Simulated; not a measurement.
# Sr3Cl8O16, PBE: a self-consistent calculation at fixed positions

Program: an electronic-structure code (development build), plane waves with its own PAW datasets. The cell is a crystal's, with a point defect. It was generated, and needn't be a real material.

## Input

Lengths are in Å, energies in eV and positions fractional. Keys for the starting density, mixing and convergence are left out.

```yaml
crystal:
  lattice:
    - [6.012426, -0.009716, 0.021001]
    - [3.016573, -6.098766, 0.082121]
    - [-0.041994, 0.134317, -11.793205]
  atoms:
    - { symbol: Sr, position: [0.256169, 0.49637, 0.374771] }
    - { symbol: Sr, position: [0.248784, 0.501671, 0.873219] }
    - { symbol: Sr, position: [0.748157, 0.505367, 0.124775] }
    - { symbol: Cl, position: [0.571816, 0.851032, 0.375086] }
    - { symbol: Cl, position: [0.573973, 0.852514, 0.875575] }
    - { symbol: Cl, position: [0.928073, 0.13939, 0.374412] }
    - { symbol: Cl, position: [0.920965, 0.153073, 0.874701] }
    - { symbol: Cl, position: [0.421341, 0.152724, 0.129693] }
    - { symbol: Cl, position: [0.435277, 0.141889, 0.624633] }
    - { symbol: Cl, position: [0.072623, 0.856553, 0.125499] }
    - { symbol: Cl, position: [0.07086, 0.851421, 0.626275] }
    - { symbol: O, position: [0.479525, 0.712369, 0.451023] }
    - { symbol: O, position: [0.488705, 0.713301, 0.950704] }
    - { symbol: O, position: [0.014071, 0.293945, 0.448872] }
    - { symbol: O, position: [0.010853, 0.291483, 0.952133] }
    - { symbol: O, position: [0.700919, 0.289621, 0.297381] }
    - { symbol: O, position: [0.700888, 0.29412, 0.799562] }
    - { symbol: O, position: [0.797499, 0.713652, 0.299923] }
    - { symbol: O, position: [0.798543, 0.713903, 0.802456] }
    - { symbol: O, position: [0.512554, 0.284001, 0.049554] }
    - { symbol: O, position: [0.502369, 0.294701, 0.551097] }
    - { symbol: O, position: [0.986478, 0.710615, 0.052437] }
    - { symbol: O, position: [0.984071, 0.711395, 0.548138] }
    - { symbol: O, position: [0.29413, 0.709754, 0.201175] }
    - { symbol: O, position: [0.305459, 0.707253, 0.700839] }
    - { symbol: O, position: [0.201478, 0.282954, 0.199745] }
    - { symbol: O, position: [0.203751, 0.282565, 0.701135] }
kpoints:
  mp_grid: { grid: [4, 3, 2], shift: [0.0, 0.0, 0.5] }
magnetization:
  spin_polarized: false
scf:
  occupations: { method: fermi_dirac }
  lower_state_search: "off"
hamiltonian:
  pseudopotentials: { kind: paw }
  xc: pbe
basis:
  ecutwfc: 420
```

## Result

- Free energy: -28322.6660 eV per cell, -1048.9876 eV per atom (its zero depends on the PAW datasets)
- Energy extrapolated to zero smearing: -28322.4357 eV per cell
- Valence electrons: 182
- k-points at the start of the run: 12
- Spin: not polarised

Electrons near each atom are the smooth valence density's integral over a sphere (radii in Å: Sr 1.40, Cl 1.28, O 0.95). The spheres may overlap, only waves up to 11 Å⁻¹ are summed, and the values aren't ionic charges.

| Atom | Electrons |
|---|---|
| Sr 1 | 8.05 |
| Sr 2 | 8.04 |
| Sr 3 | 8.05 |
| Cl 4 | 7.45 |
| Cl 5 | 7.60 |
| Cl 6 | 7.19 |
| Cl 7 | 7.55 |
| Cl 8 | 7.79 |
| Cl 9 | 7.37 |
| Cl 10 | 7.51 |
| Cl 11 | 7.31 |
| O 12 | 5.70 |
| O 13 | 5.80 |
| O 14 | 5.67 |
| O 15 | 5.80 |
| O 16 | 5.76 |
| O 17 | 5.77 |
| O 18 | 5.83 |
| O 19 | 5.80 |
| O 20 | 5.77 |
| O 21 | 5.73 |
| O 22 | 5.81 |
| O 23 | 5.72 |
| O 24 | 5.81 |
| O 25 | 5.68 |
| O 26 | 5.94 |
| O 27 | 5.71 |

Long-wave Fourier components of the smooth valence density, as its integral over the cell times exp(-iG·r), in electrons:

| h k l | d, Å | Re | Im |
|---|---|---|---|
| 0 0 1 | 11.791 | 6.54 | -6.83 |
| 0 1 0 | 6.093 | -17.8 | 0.25 |
| 0 0 2 | 5.895 | -0.66 | 7.51 |
| 0 1 -1 | 5.465 | -5.07 | -4.89 |
| 1 1 0 | 5.399 | -0.36 | 7.35 |
| 1 0 0 | 5.385 | -0.63 | -7.34 |
| 0 1 1 | 5.362 | -5.14 | 4.45 |
| 1 1 -1 | 4.939 | 4.34 | -5.38 |
| 1 0 1 | 4.905 | 4.79 | 5.11 |
| 1 0 -1 | 4.891 | -3.85 | 5.99 |
| 1 1 1 | 4.878 | -4.87 | -5.29 |
| 0 1 -2 | 4.287 | -0.07 | 7.07 |
| 0 1 2 | 4.189 | -0.63 | -5.99 |
| 1 1 -2 | 4.015 | -19.0 | -0.39 |

This state isn't known to be the ground state.
